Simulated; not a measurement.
# Ga2Na2P4K4, PBE: a self-consistent calculation at fixed positions

Program: an electronic-structure code (development build), plane waves with its own PAW datasets. The cell is a slab in vacuum. It was generated, and needn't be a real material.

## Input

Lengths are in Å, energies in eV and positions fractional. Keys for the starting density, mixing and convergence are left out.

```yaml
crystal:
  lattice:
    - [8.53152, 0.0, 0.0]
    - [2.574285, -6.033386, 0.0]
    - [0.0, 0.0, 13.518383]
  atoms:
    - { symbol: Ga, position: [0.935946, 0.530774, 0.108723] }
    - { symbol: Ga, position: [0.764203, 0.627467, 0.324806] }
    - { symbol: Na, position: [0.748403, 0.135632, 0.325098] }
    - { symbol: Na, position: [0.93476, 0.041562, 0.114215] }
    - { symbol: P, position: [0.164968, 0.612334, 0.038341] }
    - { symbol: P, position: [0.530185, 0.547803, 0.38909] }
    - { symbol: P, position: [0.684527, 0.856474, 0.172312] }
    - { symbol: P, position: [0.004226, 0.284956, 0.257984] }
    - { symbol: K, position: [0.551326, 0.474958, 0.140474] }
    - { symbol: K, position: [0.122296, 0.689889, 0.297308] }
    - { symbol: K, position: [0.297227, 0.083914, 0.071892] }
    - { symbol: K, position: [0.381264, 0.059553, 0.354531] }
kpoints:
  mp_grid: { grid: [3, 3, 1], shift: [0.5, 0.0, 0.0] }
magnetization:
  spin_polarized: false
scf:
  occupations: { method: fermi_dirac }
  lower_state_search: "off"
hamiltonian:
  pseudopotentials: { kind: paw }
  xc: pbe
basis:
  ecutwfc: 420
```

## Result

- Free energy: -19714.5714 eV per cell, -1642.8810 eV per atom (its zero depends on the PAW datasets)
- Energy extrapolated to zero smearing: -19714.4844 eV per cell
- Valence electrons: 100
- k-points at the start of the run: 5
- Spin: not polarised

Electrons near each atom are the smooth valence density's integral over a sphere (radii in Å: Ga 1.40, Na 1.40, P 1.39, K 1.40). The spheres may overlap, only waves up to 11 Å⁻¹ are summed, and the values aren't ionic charges.

| Atom | Electrons |
|---|---|
| Ga 1 | 11.97 |
| Ga 2 | 11.98 |
| Na 3 | 8.34 |
| Na 4 | 8.34 |
| P 5 | 4.22 |
| P 6 | 4.25 |
| P 7 | 4.39 |
| P 8 | 4.41 |
| K 9 | 7.84 |
| K 10 | 7.85 |
| K 11 | 7.83 |
| K 12 | 7.83 |

Long-wave Fourier components of the smooth valence density, as its integral over the cell times exp(-iG·r), in electrons:

| h k l | d, Å | Re | Im |
|---|---|---|---|
| 0 0 1 | 13.518 | 15.2 | -71.7 |
| 1 0 0 | 7.847 | 10.4 | 13.5 |
| 1 0 1 | 6.787 | 28.9 | -13.3 |
| 1 0 -1 | 6.787 | -1.91 | 1.55 |
| 0 0 2 | 6.759 | -15.7 | -6.35 |
| 1 1 0 | 6.071 | -9.14 | -6.01 |
| 0 1 0 | 6.033 | -8.79 | 4.94 |
| 1 1 1 | 5.538 | -6.62 | 6.37 |
| 1 1 -1 | 5.538 | 2.19 | -5.40 |
| 0 1 1 | 5.510 | 1.37 | 4.32 |
| 0 1 -1 | 5.510 | -6.79 | -8.15 |
| 1 0 2 | 5.121 | -5.26 | -27.1 |
| 1 0 -2 | 5.121 | 0.89 | -0.37 |
| 1 1 2 | 4.517 | -1.86 | -1.99 |

This state isn't known to be the ground state.
